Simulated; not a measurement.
# Sm2Cs2Cd2Se5Li, PBE: a self-consistent calculation at fixed positions

Program: an electronic-structure code (development build), plane waves with its own PAW datasets. The cell is a crystal's, with a point defect. It was generated, and needn't be a real material.

## Input

Lengths are in Å, energies in eV and positions fractional. Keys for the starting density, mixing and convergence are left out.

```yaml
crystal:
  lattice:
    - [4.228457, 0.006677, -0.005467]
    - [2.101977, -7.735413, -0.001161]
    - [0.014242, 0.002232, -10.9901]
  atoms:
    - { symbol: Sm, position: [0.061594, 0.952563, 0.993008] }
    - { symbol: Sm, position: [0.898566, 0.007151, 0.51816] }
    - { symbol: Cs, position: [0.701362, 0.563322, 0.750444] }
    - { symbol: Cs, position: [0.253768, 0.49773, 0.246535] }
    - { symbol: Cd, position: [0.47403, 0.05727, 0.759421] }
    - { symbol: Cd, position: [0.545163, 0.892814, 0.260456] }
    - { symbol: Se, position: [0.354621, 0.268457, 0.94033] }
    - { symbol: Se, position: [0.634645, 0.760392, 0.454373] }
    - { symbol: Se, position: [0.615167, 0.747732, 0.064267] }
    - { symbol: Se, position: [0.378895, 0.227613, 0.534456] }
    - { symbol: Se, position: [0.974169, 0.87486, 0.7583] }
    - { symbol: Li, position: [0.888047, 0.107893, 0.222888] }
kpoints:
  mp_grid: { grid: [5, 3, 2], shift: [0.0, 0.0, 0.0] }
magnetization:
  spin_polarized: false
scf:
  occupations: { method: fermi_dirac }
  lower_state_search: "off"
hamiltonian:
  pseudopotentials: { kind: paw }
  xc: pbe
basis:
  ecutwfc: 420
```

## Result

- Free energy: -71889.7970 eV per cell, -5990.8164 eV per atom (its zero depends on the PAW datasets)
- Energy extrapolated to zero smearing: -71888.9765 eV per cell
- Valence electrons: 173
- k-points at the start of the run: 16
- Spin: not polarised

Electrons near each atom are the smooth valence density's integral over a sphere (radii in Å: Sm 1.40, Cs 1.40, Cd 1.40, Se 1.40, Li 1.40). The spheres may overlap, only waves up to 11 Å⁻¹ are summed, and the values aren't ionic charges.

| Atom | Electrons |
|---|---|
| Sm 1 | 13.82 |
| Sm 2 | 13.94 |
| Cs 3 | 6.73 |
| Cs 4 | 6.69 |
| Cd 5 | 19.01 |
| Cd 6 | 18.99 |
| Se 7 | 14.96 |
| Se 8 | 15.22 |
| Se 9 | 15.25 |
| Se 10 | 15.17 |
| Se 11 | 15.43 |
| Li 12 | 2.60 |

Long-wave Fourier components of the smooth valence density, as its integral over the cell times exp(-iG·r), in electrons:

| h k l | d, Å | Re | Im |
|---|---|---|---|
| 0 0 1 | 10.990 | 0.10 | 13.6 |
| 0 1 0 | 7.739 | 59.5 | 20.5 |
| 0 1 -1 | 6.329 | -25.7 | -9.45 |
| 0 1 1 | 6.326 | 16.8 | 16.9 |
| 0 0 2 | 5.495 | 7.06 | 4.21 |
| 0 1 -2 | 4.481 | -8.77 | -14.1 |
| 0 1 2 | 4.480 | -1.92 | -11.7 |
| 1 0 0 | 4.082 | -34.4 | 6.55 |
| 1 1 0 | 4.076 | -38.8 | 12.2 |
| 0 2 0 | 3.869 | -6.64 | 18.1 |
| 1 0 1 | 3.830 | 11.5 | -0.77 |
| 1 1 1 | 3.824 | -15.6 | -0.42 |
| 1 0 -1 | 3.824 | -4.71 | -24.6 |
| 1 1 -1 | 3.818 | 27.2 | -12.7 |

This state isn't known to be the ground state.
